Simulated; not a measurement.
# SrLu6GeTe, a composed functional: a self-consistent calculation at fixed positions

Program: an electronic-structure code (development build), plane waves with its own PAW datasets. The cell is disordered. It was generated, and needn't be a real material.

## Input

Lengths are in Å, energies in eV and positions fractional. Keys for the starting density, mixing and convergence are left out.

```yaml
crystal:
  lattice:
    - [6.903098, -0.18294, -0.450446]
    - [-0.973541, 5.86339, -0.488025]
    - [-0.761261, 0.856825, 5.698996]
  atoms:
    - { symbol: Sr, position: [0.245175, 0.561796, 0.239565] }
    - { symbol: Lu, position: [0.048641, 0.988035, 0.287013] }
    - { symbol: Lu, position: [0.657241, 0.570696, 0.78331] }
    - { symbol: Lu, position: [0.490195, 0.059914, 0.545806] }
    - { symbol: Lu, position: [0.799974, 0.368735, 0.28741] }
    - { symbol: Lu, position: [0.381842, 0.177023, 0.005205] }
    - { symbol: Lu, position: [0.09147, 0.622823, 0.697894] }
    - { symbol: Ge, position: [0.875532, 0.986121, 0.674712] }
    - { symbol: Te, position: [0.65478, 0.775993, 0.304553] }
kpoints:
  mp_grid: { grid: [3, 3, 3], shift: [0.5, 0.5, 0.0] }
magnetization:
  spin_polarized: false
scf:
  occupations: { method: fermi_dirac }
  lower_state_search: "off"
hamiltonian:
  pseudopotentials: { kind: paw }
  xc: { exchange: { pbe: 0.69, b88: 0.31 }, correlation: pbe }
basis:
  ecutwfc: 420
```

## Result

- Free energy: -103288.7063 eV per cell, -11476.5229 eV per atom (its zero depends on the PAW datasets)
- Energy extrapolated to zero smearing: -103288.5377 eV per cell
- Valence electrons: 190
- k-points at the start of the run: 14
- Spin: not polarised

Electrons near each atom are the smooth valence density's integral over a sphere (radii in Å: Sr 1.40, Lu 1.40, Ge 1.40, Te 1.40). The spheres may overlap, only waves up to 11 Å⁻¹ are summed, and the values aren't ionic charges.

| Atom | Electrons |
|---|---|
| Sr 1 | 8.36 |
| Lu 2 | 23.12 |
| Lu 3 | 23.00 |
| Lu 4 | 23.12 |
| Lu 5 | 23.14 |
| Lu 6 | 23.01 |
| Lu 7 | 22.98 |
| Ge 8 | 13.14 |
| Te 9 | 14.44 |

Long-wave Fourier components of the smooth valence density, as its integral over the cell times exp(-iG·r), in electrons:

| h k l | d, Å | Re | Im |
|---|---|---|---|
| 1 0 0 | 6.684 | -2.78 | 17.1 |
| 0 1 0 | 5.855 | 8.99 | -0.22 |
| 0 0 1 | 5.690 | -21.6 | -4.35 |
| 1 -1 0 | 4.831 | -0.01 | -38.2 |
| 1 0 -1 | 4.796 | -13.1 | -4.68 |
| 0 1 1 | 4.190 | -36.4 | -33.2 |
| 1 1 0 | 4.073 | -11.1 | 0.73 |
| 1 -1 -1 | 4.054 | 18.7 | -8.58 |
| 1 0 1 | 3.982 | -8.26 | -26.7 |
| 0 1 -1 | 3.979 | 4.75 | 3.64 |
| 1 1 -1 | 3.441 | 22.1 | 13.4 |
| 1 -1 1 | 3.397 | 29.5 | -17.4 |
| 2 0 0 | 3.342 | 11.3 | -12.2 |
| 1 1 1 | 3.196 | -30.2 | -23.7 |

This state isn't known to be the ground state.
